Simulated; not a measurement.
# Sr4Co2F4, r2SCAN: a self-consistent calculation at fixed positions

Program: an electronic-structure code (development build), plane waves with its own PAW datasets. The cell is a known structure type with other elements put in, then strained and with its atoms displaced. It was generated, and needn't be a real material.

## Input

Lengths are in Å, energies in eV and positions fractional. Keys for the starting density, mixing and convergence are left out.

```yaml
crystal:
  lattice:
    - [3.899306, 0.023065, -0.024477]
    - [1.905805, -7.553283, 0.075824]
    - [0.041779, 0.079066, -6.583381]
  atoms:
    - { symbol: Sr, position: [0.305912, 0.400101, 0.388674] }
    - { symbol: Sr, position: [0.703417, 0.587759, 0.895516] }
    - { symbol: Sr, position: [0.478558, 0.068243, 0.74916] }
    - { symbol: Sr, position: [0.542672, 0.930896, 0.231689] }
    - { symbol: Co, position: [0.092845, 0.814745, 0.57954] }
    - { symbol: Co, position: [0.901316, 0.188034, 0.079644] }
    - { symbol: F, position: [0.063203, 0.863002, 0.937776] }
    - { symbol: F, position: [0.917221, 0.124498, 0.43231] }
    - { symbol: F, position: [0.321969, 0.354964, 0.985164] }
    - { symbol: F, position: [0.656911, 0.648955, 0.48] }
kpoints:
  mp_grid: { grid: [5, 3, 3], shift: [0.0, 0.5, 0.0] }
magnetization:
  spin_polarized: false
scf:
  occupations: { method: fermi_dirac }
  lower_state_search: "off"
hamiltonian:
  pseudopotentials: { kind: paw }
  xc: r2scan
basis:
  ecutwfc: 500
```

## Result

- Free energy: -27723.0179 eV per cell, -2772.3018 eV per atom (its zero depends on the PAW datasets)
- Energy extrapolated to zero smearing: -27722.8634 eV per cell
- Valence electrons: 102
- k-points at the start of the run: 23
- Spin: not polarised

Electrons near each atom are the smooth valence density's integral over a sphere (radii in Å: Sr 1.40, Co 1.39, F 0.96). The spheres may overlap, only waves up to 11 Å⁻¹ are summed, and the values aren't ionic charges.

| Atom | Electrons |
|---|---|
| Sr 1 | 8.00 |
| Sr 2 | 7.99 |
| Sr 3 | 8.14 |
| Sr 4 | 8.14 |
| Co 5 | 16.31 |
| Co 6 | 16.38 |
| F 7 | 6.69 |
| F 8 | 6.68 |
| F 9 | 6.69 |
| F 10 | 6.68 |

Long-wave Fourier components of the smooth valence density, as its integral over the cell times exp(-iG·r), in electrons:

| h k l | d, Å | Re | Im |
|---|---|---|---|
| 0 1 0 | 7.563 | 15.0 | -0.17 |
| 0 0 1 | 6.582 | 1.22 | -0.66 |
| 0 1 -1 | 5.024 | 14.8 | -20.0 |
| 0 1 1 | 4.908 | -15.3 | -19.9 |
| 1 0 0 | 3.786 | 13.0 | 1.59 |
| 0 2 0 | 3.781 | -11.7 | 0.71 |
| 1 1 0 | 3.765 | 15.8 | 1.80 |
| 0 2 -1 | 3.313 | 1.04 | -2.57 |
| 1 0 1 | 3.308 | 6.67 | 6.69 |
| 0 0 2 | 3.291 | 25.2 | -2.79 |
| 1 1 1 | 3.277 | -7.03 | -6.25 |
| 1 1 -1 | 3.260 | 4.49 | -5.86 |
| 1 0 -1 | 3.257 | -5.87 | 5.88 |
| 0 2 1 | 3.246 | -0.97 | -1.71 |

This state isn't known to be the ground state.
